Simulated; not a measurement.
# Cu2F4, HSE06: a self-consistent calculation at fixed positions

Program: an electronic-structure code (development build), plane waves with its own PAW datasets. The cell is a known structure type with other elements put in, at an estimated volume. It was generated, and needn't be a real material.

## Input

Lengths are in Å, energies in eV and positions fractional. Keys for the starting density, mixing and convergence are left out.

```yaml
crystal:
  lattice:
    - [4.9320082, 0.0, 0.0]
    - [0.0, 4.9320082, 0.0]
    - [0.0, 0.0, 3.37259405]
  atoms:
    - { symbol: Cu, position: [0.0, 0.0, 0.0], spin: 1.0 }
    - { symbol: Cu, position: [0.5, 0.5, 0.5], spin: 1.0 }
    - { symbol: F, position: [0.31, 0.31, 0.0] }
    - { symbol: F, position: [0.19, 0.81, 0.5] }
    - { symbol: F, position: [0.69, 0.69, 0.0] }
    - { symbol: F, position: [0.81, 0.19, 0.5] }
kpoints:
  mp_grid: { grid: [4, 4, 5], shift: [0, 0, 0] }
magnetization:
  spin_polarized: true
scf:
  occupations: { method: fermi_dirac }
hamiltonian:
  pseudopotentials: { kind: paw }
  xc: hse06
basis:
  ecutwfc: 420
```

## Result

- Free energy: -16479.2325 eV per cell, -2746.5387 eV per atom (its zero depends on the PAW datasets)
- Energy extrapolated to zero smearing: -16479.2325 eV per cell
- Valence electrons: 66
- k-points at the start of the run: 18
- Spin: collinear
- Total spin moment of the cell: about 2.0 μB

Electrons near each atom are the smooth valence density's integral over a sphere (radii in Å: Cu 1.40, F 0.96). The spheres may overlap, only waves up to 11 Å⁻¹ are summed, and the values aren't ionic charges. The spin moments are the program's own, from other spheres that don't overlap.

| Atom | Electrons | Spin moment, μB |
|---|---|---|
| Cu 1 | 17.94 | 0.88 |
| Cu 2 | 17.94 | 0.88 |
| F 3 | 6.72 | 0.06 |
| F 4 | 6.72 | 0.06 |
| F 5 | 6.72 | 0.06 |
| F 6 | 6.72 | 0.06 |

Long-wave Fourier components of the smooth valence density, as its integral over the cell times exp(-iG·r), in electrons:

| h k l | d, Å | Re | Im |
|---|---|---|---|
| 1 1 0 | 3.487 | 33.4 | 0.00 |
| 1 -1 0 | 3.487 | 33.4 | 0.00 |
| 0 1 1 | 2.784 | 19.9 | 0.00 |
| 0 1 -1 | 2.784 | 19.9 | 0.00 |
| 1 0 1 | 2.784 | 20.0 | 0.00 |
| 1 0 -1 | 2.784 | 19.9 | 0.00 |
| 0 2 0 | 2.466 | 12.0 | 0.00 |
| 2 0 0 | 2.466 | 12.0 | 0.00 |
| 1 1 1 | 2.424 | -16.7 | 0.00 |
| 1 1 -1 | 2.424 | -16.5 | 0.00 |
| 1 -1 1 | 2.424 | 16.7 | 0.00 |
| 1 -1 -1 | 2.424 | 16.5 | 0.00 |
| 1 2 0 | 2.206 | 11.2 | 0.00 |
| 1 -2 0 | 2.206 | -11.2 | 0.00 |

This state isn't known to be the ground state.
